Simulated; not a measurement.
# As2Cs2H4PbO7, PBE: a self-consistent calculation at fixed positions

Program: an electronic-structure code (development build), plane waves with its own PAW datasets. The cell is a crystal's, with a point defect. It was generated, and needn't be a real material.

## Input

Lengths are in Å, energies in eV and positions fractional. Keys for the starting density, mixing and convergence are left out.

```yaml
crystal:
  lattice:
    - [0.033687, 5.753723, 4.057262]
    - [0.069338, -5.68421, 3.959194]
    - [5.550503, -0.053245, -3.932851]
  atoms:
    - { symbol: As, position: [0.001279, 0.996516, 0.999037] }
    - { symbol: As, position: [0.75842, 0.263674, 0.508962] }
    - { symbol: Cs, position: [0.467032, 0.470518, 0.984256] }
    - { symbol: Cs, position: [0.224658, 0.726768, 0.498257] }
    - { symbol: H, position: [0.007184, 0.649135, 0.925311] }
    - { symbol: H, position: [0.737435, 0.075283, 0.06844] }
    - { symbol: H, position: [0.837614, 0.983982, 0.587012] }
    - { symbol: H, position: [0.396124, 0.248004, 0.419191] }
    - { symbol: Pb, position: [0.212082, 0.273924, 0.236159] }
    - { symbol: O, position: [0.034172, 0.97706, 0.740053] }
    - { symbol: O, position: [0.739589, 0.281279, 0.253713] }
    - { symbol: O, position: [0.012871, 0.472604, 0.732661] }
    - { symbol: O, position: [0.024952, 0.800411, 0.074251] }
    - { symbol: O, position: [0.733055, 0.976829, 0.950321] }
    - { symbol: O, position: [0.702737, 0.986511, 0.439454] }
    - { symbol: O, position: [0.530095, 0.258562, 0.562511] }
kpoints:
  mp_grid: { grid: [3, 3, 3], shift: [0.0, 0.5, 0.5] }
magnetization:
  spin_polarized: false
scf:
  occupations: { method: cold, width: 0.2542 }
  lower_state_search: "off"
hamiltonian:
  pseudopotentials: { kind: paw }
  xc: pbe
basis:
  ecutwfc: 420
```

## Result

- Free energy: -36976.4454 eV per cell, -2311.0278 eV per atom (its zero depends on the PAW datasets)
- Energy extrapolated to zero smearing: -36976.4105 eV per cell
- Valence electrons: 108
- k-points at the start of the run: 14
- Spin: not polarised

Electrons near each atom are the smooth valence density's integral over a sphere (radii in Å: As 1.40, Cs 1.40, H 0.66, Pb 1.40, O 0.95). The spheres may overlap, only waves up to 11 Å⁻¹ are summed, and the values aren't ionic charges.

| Atom | Electrons |
|---|---|
| As 1 | 17.83 |
| As 2 | 16.71 |
| Cs 3 | 6.72 |
| Cs 4 | 6.74 |
| H 5 | 0.74 |
| H 6 | 1.42 |
| H 7 | 0.76 |
| H 8 | 1.04 |
| Pb 9 | 14.07 |
| O 10 | 5.65 |
| O 11 | 5.70 |
| O 12 | 5.83 |
| O 13 | 5.92 |
| O 14 | 6.04 |
| O 15 | 5.86 |
| O 16 | 5.85 |

Long-wave Fourier components of the smooth valence density, as its integral over the cell times exp(-iG·r), in electrons:

| h k l | d, Å | Re | Im |
|---|---|---|---|
| 1 0 0 | 5.742 | 20.1 | 9.89 |
| 1 -1 0 | 5.718 | 4.34 | 1.71 |
| 0 1 0 | 5.691 | 15.4 | -23.9 |
| 1 0 -1 | 5.653 | 21.4 | -14.7 |
| 0 0 1 | 5.601 | -0.13 | -5.23 |
| 0 1 -1 | 5.567 | 22.5 | 14.9 |
| 1 -1 -1 | 4.015 | 31.9 | 5.40 |
| 1 1 -1 | 4.007 | 1.23 | -3.41 |
| 1 -1 1 | 3.988 | 37.3 | -3.26 |
| 2 -1 0 | 3.316 | 3.04 | -23.4 |
| 2 0 -1 | 3.308 | 27.8 | -19.2 |
| 2 -1 -1 | 3.306 | 20.6 | 3.71 |
| 1 1 0 | 3.300 | 24.1 | 18.7 |
| 1 -2 0 | 3.286 | 15.9 | 0.37 |

This state isn't known to be the ground state.
